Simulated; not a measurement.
# Os4Sm2, r2SCAN: a self-consistent calculation at fixed positions

Program: an electronic-structure code (development build), plane waves with its own PAW datasets. The cell is a known structure type with other elements put in, then strained and with its atoms displaced. It was generated, and needn't be a real material.

## Input

Lengths are in Å, energies in eV and positions fractional. Keys for the starting density, mixing and convergence are left out.

```yaml
crystal:
  lattice:
    - [-0.011641, 3.933277, 4.028555]
    - [3.84596, -0.102375, 4.119289]
    - [3.528787, 3.706838, 0.214798]
  atoms:
    - { symbol: Os, position: [0.67623, 0.613457, 0.576141] }
    - { symbol: Os, position: [0.116551, 0.671539, 0.634332] }
    - { symbol: Os, position: [0.622553, 0.601462, 0.128364] }
    - { symbol: Os, position: [0.609973, 0.020672, 0.708857] }
    - { symbol: Sm, position: [0.038625, 0.992503, 0.038066] }
    - { symbol: Sm, position: [0.29869, 0.192906, 0.250209] }
kpoints:
  mp_grid: { grid: [4, 4, 4], shift: [0.5, 0.5, 0.0] }
magnetization:
  spin_polarized: false
scf:
  occupations: { method: fermi_dirac }
  lower_state_search: standard
hamiltonian:
  pseudopotentials: { kind: paw }
  xc: r2scan
basis:
  ecutwfc: 500
```

## Result

- Free energy: -62095.0727 eV per cell, -10349.1788 eV per atom (its zero depends on the PAW datasets)
- Energy extrapolated to zero smearing: -62094.8597 eV per cell
- Valence electrons: 96
- k-points at the start of the run: 32
- Spin: not polarised

Electrons near each atom are the smooth valence density's integral over a sphere (radii in Å: Os 1.40, Sm 1.40). The spheres may overlap, only waves up to 11 Å⁻¹ are summed, and the values aren't ionic charges.

| Atom | Electrons |
|---|---|
| Os 1 | 14.98 |
| Os 2 | 15.03 |
| Os 3 | 15.25 |
| Os 4 | 15.35 |
| Sm 5 | 13.95 |
| Sm 6 | 13.89 |

Long-wave Fourier components of the smooth valence density, as its integral over the cell times exp(-iG·r), in electrons:

| h k l | d, Å | Re | Im |
|---|---|---|---|
| 0 1 0 | 4.634 | 3.17 | 14.4 |
| 1 0 0 | 4.482 | -6.74 | 5.06 |
| 1 1 1 | 4.454 | -6.52 | -9.99 |
| 0 0 1 | 4.136 | -2.25 | 3.20 |
| 1 1 0 | 3.955 | -6.23 | -5.59 |
| 1 0 1 | 3.858 | -5.50 | -0.73 |
| 0 1 1 | 3.674 | -2.00 | -4.41 |
| 2 1 1 | 2.814 | 14.0 | 1.12 |
| 1 2 1 | 2.809 | 16.1 | -9.86 |
| 1 -1 0 | 2.787 | 14.9 | -9.88 |
| 0 1 -1 | 2.712 | 19.3 | -7.80 |
| 1 0 -1 | 2.588 | 11.4 | -3.39 |
| 1 1 2 | 2.550 | 12.4 | -12.6 |
| 2 2 1 | 2.424 | 12.6 | -18.7 |

This state isn't known to be the ground state.
